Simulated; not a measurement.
# Ga2Na2P4Be3K, r2SCAN: a self-consistent calculation at fixed positions

Program: an electronic-structure code (development build), plane waves with its own PAW datasets. The cell is a crystal's, with a point defect. It was generated, and needn't be a real material.

## Input

Lengths are in Å, energies in eV and positions fractional. Keys for the starting density, mixing and convergence are left out.

```yaml
crystal:
  lattice:
    - [0.099897, -0.23542, 5.67264]
    - [5.809497, 0.178116, 0.103205]
    - [3.049938, 6.603755, -3.051179]
  atoms:
    - { symbol: Ga, position: [0.757117, 0.515876, 0.997556] }
    - { symbol: Ga, position: [0.246947, 0.522607, 0.984369] }
    - { symbol: Na, position: [0.247221, 0.024339, 0.980035] }
    - { symbol: Na, position: [0.737189, 0.005544, 0.009297] }
    - { symbol: P, position: [0.607815, 0.605717, 0.194951] }
    - { symbol: P, position: [0.413899, 0.349536, 0.819953] }
    - { symbol: P, position: [0.885322, 0.767764, 0.829735] }
    - { symbol: P, position: [0.104936, 0.202633, 0.187437] }
    - { symbol: Be, position: [0.819105, 0.423479, 0.669916] }
    - { symbol: Be, position: [0.184806, 0.580648, 0.355593] }
    - { symbol: K, position: [0.662354, 0.043767, 0.348791] }
    - { symbol: Be, position: [0.307851, 0.948837, 0.644553] }
kpoints:
  mp_grid: { grid: [4, 4, 3], shift: [0.0, 0.0, 0.0] }
magnetization:
  spin_polarized: false
scf:
  occupations: { method: gaussian, width: 0.2044 }
  lower_state_search: "off"
hamiltonian:
  pseudopotentials: { kind: paw }
  xc: r2scan
basis:
  ecutwfc: 500
```

## Result

- Free energy: -15406.2818 eV per cell, -1283.8568 eV per atom (its zero depends on the PAW datasets)
- Energy extrapolated to zero smearing: -15406.2358 eV per cell
- Valence electrons: 79
- k-points at the start of the run: 26
- Spin: not polarised

Electrons near each atom are the smooth valence density's integral over a sphere (radii in Å: Ga 1.40, Na 1.40, P 1.39, Be 1.31, K 1.40). The spheres may overlap, only waves up to 11 Å⁻¹ are summed, and the values aren't ionic charges.

| Atom | Electrons |
|---|---|
| Ga 1 | 13.18 |
| Ga 2 | 12.87 |
| Na 3 | 8.82 |
| Na 4 | 8.93 |
| P 5 | 4.74 |
| P 6 | 4.66 |
| P 7 | 5.34 |
| P 8 | 4.78 |
| Be 9 | 1.16 |
| Be 10 | 1.07 |
| K 11 | 7.98 |
| Be 12 | 1.14 |

Long-wave Fourier components of the smooth valence density, as its integral over the cell times exp(-iG·r), in electrons:

| h k l | d, Å | Re | Im |
|---|---|---|---|
| 0 0 1 | 6.371 | 39.6 | -3.42 |
| 0 1 1 | 5.408 | -14.2 | -3.42 |
| 1 0 -1 | 5.339 | -3.83 | -4.83 |
| 0 1 0 | 5.156 | -4.25 | -0.88 |
| 1 0 0 | 5.014 | -3.27 | 5.43 |
| 1 1 0 | 4.130 | -5.06 | 4.95 |
| 1 -1 -1 | 3.971 | -2.43 | -5.62 |
| 1 0 -2 | 3.543 | 1.88 | 1.22 |
| 1 -1 -2 | 3.537 | -3.88 | 2.79 |
| 0 1 2 | 3.535 | -5.31 | 5.20 |
| 1 1 -1 | 3.492 | 0.39 | -2.92 |
| 1 1 1 | 3.439 | -3.14 | -2.07 |
| 0 1 -1 | 3.327 | -6.93 | 6.21 |
| 1 0 1 | 3.266 | 6.95 | -0.02 |

This state isn't known to be the ground state.
